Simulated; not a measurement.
# S8RbGe5, r2SCAN: a self-consistent calculation at fixed positions

Program: an electronic-structure code (development build), plane waves with its own PAW datasets. The cell is a known structure type with other elements put in, at an estimated volume. It was generated, and needn't be a real material.

## Input

Lengths are in Å, energies in eV and positions fractional. Keys for the starting density, mixing and convergence are left out.

```yaml
crystal:
  lattice:
    - [0.0, 3.539904, 0.0]
    - [9.144582, -1.769952, 0.0]
    - [2.25793, 0.0, -8.58232]
  atoms:
    - { symbol: S, position: [0.2391, 0.4782, 0.8451] }
    - { symbol: S, position: [0.7609, 0.5218, 0.1549] }
    - { symbol: Rb, position: [0.5, 0.0, 0.5] }
    - { symbol: S, position: [0.1695, 0.339, 0.5131] }
    - { symbol: S, position: [0.8305, 0.661, 0.4869] }
    - { symbol: S, position: [0.0869, 0.1738, 0.1724] }
    - { symbol: S, position: [0.9131, 0.8262, 0.8276] }
    - { symbol: S, position: [0.5752, 0.1504, 0.8438] }
    - { symbol: S, position: [0.4248, 0.8496, 0.1562] }
    - { symbol: Ge, position: [0.2949, 0.5898, 0.3354] }
    - { symbol: Ge, position: [0.7051, 0.4102, 0.6646] }
    - { symbol: Ge, position: [0.3422, 0.6844, 0.9823] }
    - { symbol: Ge, position: [0.6578, 0.3156, 0.0177] }
    - { symbol: Ge, position: [0.0, 0.0, 0.0] }
kpoints:
  mp_grid: { grid: [5, 2, 2], shift: [0.5, 0.0, 0.0] }
magnetization:
  spin_polarized: false
scf:
  occupations: { method: fermi_dirac, width: 0.0148 }
  lower_state_search: "off"
hamiltonian:
  pseudopotentials: { kind: paw }
  xc: r2scan
basis:
  ecutwfc: 500
```

## Result

- Free energy: -32043.8082 eV per cell, -2288.8434 eV per atom (its zero depends on the PAW datasets)
- Energy extrapolated to zero smearing: -32043.8080 eV per cell
- Valence electrons: 127
- k-points at the start of the run: 12
- Spin: not polarised

Electrons near each atom are the smooth valence density's integral over a sphere (radii in Å: S 1.32, Rb 1.40, Ge 1.40). The spheres may overlap, only waves up to 11 Å⁻¹ are summed, and the values aren't ionic charges.

| Atom | Electrons |
|---|---|
| S 1 | 5.41 |
| S 2 | 5.41 |
| Rb 3 | 7.45 |
| S 4 | 5.40 |
| S 5 | 5.40 |
| S 6 | 5.40 |
| S 7 | 5.40 |
| S 8 | 5.46 |
| S 9 | 5.46 |
| Ge 10 | 12.98 |
| Ge 11 | 12.98 |
| Ge 12 | 13.01 |
| Ge 13 | 13.01 |
| Ge 14 | 13.02 |

Long-wave Fourier components of the smooth valence density, as its integral over the cell times exp(-iG·r), in electrons:

| h k l | d, Å | Re | Im |
|---|---|---|---|
| 0 1 0 | 8.844 | -16.9 | 0.00 |
| 0 0 1 | 8.582 | 24.3 | 0.00 |
| 0 1 1 | 7.132 | 21.4 | 0.00 |
| 0 1 -1 | 5.499 | 1.74 | 0.00 |
| 0 2 0 | 4.422 | 8.50 | 0.00 |
| 0 2 1 | 4.415 | -28.2 | 0.00 |
| 0 1 2 | 4.316 | -2.94 | 0.00 |
| 0 0 2 | 4.291 | 25.7 | 0.00 |
| 0 2 -1 | 3.578 | 6.49 | 0.00 |
| 0 2 2 | 3.566 | 15.6 | 0.00 |
| 0 1 -2 | 3.525 | 25.2 | 0.00 |
| 1 0 0 | 3.471 | -8.17 | 0.00 |
| 1 -1 0 | 3.471 | -8.18 | 0.00 |
| 1 0 1 | 3.275 | -11.0 | 0.00 |

This state isn't known to be the ground state.
